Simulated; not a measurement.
# NPdSr3, revPBE: a self-consistent calculation at fixed positions

Program: an electronic-structure code (development build), plane waves with its own PAW datasets. The cell is a known structure type with other elements put in, at an estimated volume. It was generated, and needn't be a real material.

## Input

Lengths are in Å, energies in eV and positions fractional. Keys for the starting density, mixing and convergence are left out.

```yaml
crystal:
  lattice:
    - [5.024265, 0.0, 0.0]
    - [0.0, 5.024265, 0.0]
    - [0.0, 0.0, 5.024265]
  atoms:
    - { symbol: "N", position: [0.5, 0.5, 0.5] }
    - { symbol: Pd, position: [0.0, 0.0, 0.0] }
    - { symbol: Sr, position: [0.0, 0.5, 0.5] }
    - { symbol: Sr, position: [0.5, 0.0, 0.5] }
    - { symbol: Sr, position: [0.5, 0.5, 0.0] }
kpoints:
  mp_grid: { grid: [4, 4, 4], shift: [0.0, 0.0, 0.0] }
magnetization:
  spin_polarized: false
scf:
  occupations: { method: fermi_dirac, width: 0.0329 }
  lower_state_search: "off"
hamiltonian:
  pseudopotentials: { kind: paw }
  xc: revpbe
basis:
  ecutwfc: 420
```

## Result

- Free energy: -18012.7093 eV per cell, -3602.5419 eV per atom (its zero depends on the PAW datasets)
- Energy extrapolated to zero smearing: -18012.7073 eV per cell
- Valence electrons: 53
- k-points at the start of the run: 10
- Spin: not polarised

Electrons near each atom are the smooth valence density's integral over a sphere (radii in Å: N 1.02, Pd 1.40, Sr 1.40). The spheres may overlap, only waves up to 11 Å⁻¹ are summed, and the values aren't ionic charges.

| Atom | Electrons |
|---|---|
| N 1 | 4.80 |
| Pd 2 | 17.13 |
| Sr 3 | 8.15 |
| Sr 4 | 8.15 |
| Sr 5 | 8.15 |

Long-wave Fourier components of the smooth valence density, as its integral over the cell times exp(-iG·r), in electrons:

| h k l | d, Å | Re | Im |
|---|---|---|---|
| 0 0 1 | 5.024 | 3.50 | 0.00 |
| 0 1 0 | 5.024 | 3.50 | 0.00 |
| 1 0 0 | 5.024 | 3.50 | 0.00 |
| 0 1 1 | 3.553 | 11.8 | 0.00 |
| 0 1 -1 | 3.553 | 11.8 | 0.00 |
| 1 0 1 | 3.553 | 11.8 | 0.00 |
| 1 0 -1 | 3.553 | 11.8 | 0.00 |
| 1 1 0 | 3.553 | 11.8 | 0.00 |
| 1 -1 0 | 3.553 | 11.8 | 0.00 |
| 1 1 1 | 2.901 | 21.2 | 0.00 |
| 1 1 -1 | 2.901 | 21.2 | 0.00 |
| 1 -1 1 | 2.901 | 21.2 | 0.00 |
| 1 -1 -1 | 2.901 | 21.2 | 0.00 |
| 0 0 2 | 2.512 | 23.9 | 0.00 |

This state isn't known to be the ground state.
